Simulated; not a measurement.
# Hg2I4, a composed functional: a self-consistent calculation at fixed positions

Program: an electronic-structure code (development build), plane waves with its own PAW datasets. The cell matches entry 9014434 of the Crystallography Open Database, at 1.038 times its volume per atom.

## Input

Lengths are in Å, energies in eV and positions fractional. Keys for the starting density, mixing and convergence are left out.

```yaml
crystal:
  lattice:
    - [4.41372976, 0.0, 0.0]
    - [0.0, 4.41372976, 0.0]
    - [0.0, 0.0, 12.47367214]
  atoms:
    - { symbol: Hg, position: [0.25, 0.75, 0.25] }
    - { symbol: Hg, position: [0.75, 0.25, 0.75] }
    - { symbol: I, position: [0.25, 0.25, 0.3912] }
    - { symbol: I, position: [0.25, 0.25, 0.8912] }
    - { symbol: I, position: [0.75, 0.75, 0.6088] }
    - { symbol: I, position: [0.75, 0.75, 0.1088] }
kpoints:
  mp_grid: { grid: [4, 4, 2], shift: [0.0, 0.0, 0.5] }
magnetization:
  spin_polarized: false
scf:
  occupations: { method: fermi_dirac }
  lower_state_search: "off"
hamiltonian:
  pseudopotentials: { kind: paw }
  xc:
    exchange: { pbe: { weight: 1.0, kappa: 1.163, mu: 0.1965 } }
    correlation: pbe
basis:
  ecutwfc: 420
```

## Result

- Free energy: -57553.2211 eV per cell, -9592.2035 eV per atom (its zero depends on the PAW datasets)
- Energy extrapolated to zero smearing: -57553.2210 eV per cell
- Valence electrons: 108
- k-points at the start of the run: 6
- Spin: not polarised

Electrons near each atom are the smooth valence density's integral over a sphere (radii in Å: Hg 1.40, I 1.40). The spheres may overlap, only waves up to 11 Å⁻¹ are summed, and the values aren't ionic charges.

| Atom | Electrons |
|---|---|
| Hg 1 | 18.54 |
| Hg 2 | 18.54 |
| I 3 | 15.08 |
| I 4 | 15.08 |
| I 5 | 15.08 |
| I 6 | 15.08 |

Long-wave Fourier components of the smooth valence density, as its integral over the cell times exp(-iG·r), in electrons:

| h k l | d, Å | Re | Im |
|---|---|---|---|
| 0 0 2 | 6.237 | -23.3 | 0.00 |
| 0 1 1 | 4.161 | 30.5 | 0.00 |
| 0 1 -1 | 4.161 | -30.5 | 0.00 |
| 1 0 1 | 4.161 | -30.5 | 0.00 |
| 1 0 -1 | 4.161 | 30.5 | 0.00 |
| 0 1 2 | 3.603 | 45.6 | 0.00 |
| 0 1 -2 | 3.603 | -45.6 | 0.00 |
| 1 0 2 | 3.603 | 45.6 | 0.00 |
| 1 0 -2 | 3.603 | -45.6 | 0.00 |
| 1 1 0 | 3.121 | -15.9 | 0.00 |
| 1 -1 0 | 3.121 | 15.9 | 0.00 |
| 0 0 4 | 3.118 | -12.7 | 0.00 |
| 0 1 3 | 3.026 | -25.3 | 0.00 |
| 0 1 -3 | 3.026 | 25.3 | 0.00 |

This state isn't known to be the ground state.
